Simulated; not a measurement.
# Er2Zn4, a composed functional: a self-consistent calculation at fixed positions

Program: an electronic-structure code (development build), plane waves with its own PAW datasets. The cell is a known structure type with other elements put in, then strained and with its atoms displaced. It was generated, and needn't be a real material.

## Input

Lengths are in Å, energies in eV and positions fractional. Keys for the starting density, mixing and convergence are left out.

```yaml
crystal:
  lattice:
    - [-0.000781, 3.844167, 3.749204]
    - [3.894337, -0.003516, 3.751939]
    - [3.906115, 3.858681, -0.015294]
  atoms:
    - { symbol: Er, position: [0.993213, 0.002238, 0.000841] }
    - { symbol: Er, position: [0.23934, 0.245481, 0.265753] }
    - { symbol: Zn, position: [0.610628, 0.637848, 0.643442] }
    - { symbol: Zn, position: [0.124566, 0.62367, 0.622644] }
    - { symbol: Zn, position: [0.631855, 0.630165, 0.105756] }
    - { symbol: Zn, position: [0.615009, 0.109023, 0.632837] }
kpoints:
  mp_grid: { grid: [4, 4, 4], shift: [0.5, 0.0, 0.5] }
magnetization:
  spin_polarized: false
scf:
  occupations: { method: fermi_dirac }
  lower_state_search: "off"
hamiltonian:
  pseudopotentials: { kind: paw }
  xc: { exchange: b88, correlation: none }
basis:
  ecutwfc: 420
```

## Result

- Free energy: -37175.8403 eV per cell, -6195.9734 eV per atom (its zero depends on the PAW datasets)
- Energy extrapolated to zero smearing: -37175.3337 eV per cell
- Valence electrons: 92
- k-points at the start of the run: 32
- Spin: not polarised

Electrons near each atom are the smooth valence density's integral over a sphere (radii in Å: Er 1.40, Zn 1.40). The spheres may overlap, only waves up to 11 Å⁻¹ are summed, and the values aren't ionic charges.

| Atom | Electrons |
|---|---|
| Er 1 | 20.10 |
| Er 2 | 20.09 |
| Zn 3 | 11.42 |
| Zn 4 | 11.40 |
| Zn 5 | 11.41 |
| Zn 6 | 11.41 |

Long-wave Fourier components of the smooth valence density, as its integral over the cell times exp(-iG·r), in electrons:

| h k l | d, Å | Re | Im |
|---|---|---|---|
| 0 0 1 | 4.446 | 3.68 | -1.59 |
| 0 1 0 | 4.428 | 5.45 | -2.28 |
| 1 0 0 | 4.423 | 3.95 | -3.52 |
| 1 1 1 | 4.421 | 5.64 | 1.86 |
| 0 1 1 | 3.901 | -2.95 | 1.00 |
| 1 0 1 | 3.853 | -1.01 | 1.14 |
| 1 1 0 | 3.758 | -2.19 | -1.21 |
| 1 1 2 | 2.745 | 27.5 | 0.14 |
| 1 -1 0 | 2.737 | 27.1 | 2.92 |
| 1 0 -1 | 2.711 | 26.7 | 6.81 |
| 1 2 1 | 2.702 | 27.3 | 0.62 |
| 0 1 -1 | 2.697 | 27.0 | 1.85 |
| 2 1 1 | 2.684 | 26.7 | 3.03 |
| 0 1 2 | 2.346 | 24.3 | 21.1 |

This state isn't known to be the ground state.
